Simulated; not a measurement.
# PdLu, revPBE with spin-orbit coupling: a self-consistent calculation at fixed positions

Program: an electronic-structure code (development build), plane waves with its own PAW datasets. The cell is strained, with displaced atoms. It was generated, and needn't be a real material.

## Input

Lengths are in Å, energies in eV and positions fractional. Keys for the starting density, mixing and convergence are left out.

```yaml
crystal:
  lattice:
    - [3.253805, -0.033934, 0.007914]
    - [-0.033934, 3.379206, -0.018122]
    - [0.007914, -0.018122, 3.488235]
  atoms:
    - { symbol: Pd, position: [0.504863, 0.497398, 0.484584] }
    - { symbol: Lu, position: [0.017519, 0.013648, 0.000604] }
kpoints:
  mp_grid: { grid: [6, 5, 5], shift: [0.5, 0.5, 0.5] }
magnetization:
  noncollinear: true
  spin_orbit: true
scf:
  occupations: { method: fermi_dirac }
hamiltonian:
  pseudopotentials: { kind: paw_fr }
  xc: revpbe
basis:
  ecutwfc: 420
```

## Result

- Free energy: -21740.4303 eV per cell, -10870.2151 eV per atom (its zero depends on the PAW datasets)
- Energy extrapolated to zero smearing: -21740.4080 eV per cell
- Valence electrons: 43
- k-points at the start of the run: 75
- Spin: spinor wavefunctions, with every site's spin moment under 0.01 μB

Electrons near each atom are the smooth valence density's integral over a sphere (radii in Å: Pd 1.40, Lu 1.40). The spheres may overlap, only waves up to 11 Å⁻¹ are summed, and the values aren't ionic charges.

| Atom | Electrons |
|---|---|
| Pd 1 | 17.39 |
| Lu 2 | 22.99 |

Long-wave Fourier components of the smooth valence density, as its integral over the cell times exp(-iG·r), in electrons:

| h k l | d, Å | Re | Im |
|---|---|---|---|
| 0 0 1 | 3.488 | 5.67 | -1.34 |
| 0 1 0 | 3.378 | 5.52 | -1.79 |
| 1 0 0 | 3.253 | 5.46 | -1.60 |
| 0 1 -1 | 2.440 | 24.4 | -1.99 |
| 0 1 1 | 2.414 | 24.1 | -0.26 |
| 1 0 1 | 2.385 | 23.9 | -1.05 |
| 1 0 -1 | 2.374 | 23.7 | -2.73 |
| 1 -1 0 | 2.368 | 23.8 | -0.79 |
| 1 1 0 | 2.320 | 23.1 | -2.92 |
| 1 -1 1 | 1.969 | 5.28 | -0.70 |
| 1 -1 -1 | 1.949 | 5.32 | 0.75 |
| 1 1 -1 | 1.935 | 5.05 | -1.55 |
| 1 1 1 | 1.928 | 5.01 | -2.97 |
| 0 0 2 | 1.744 | 16.4 | 1.05 |

This state isn't known to be the ground state.
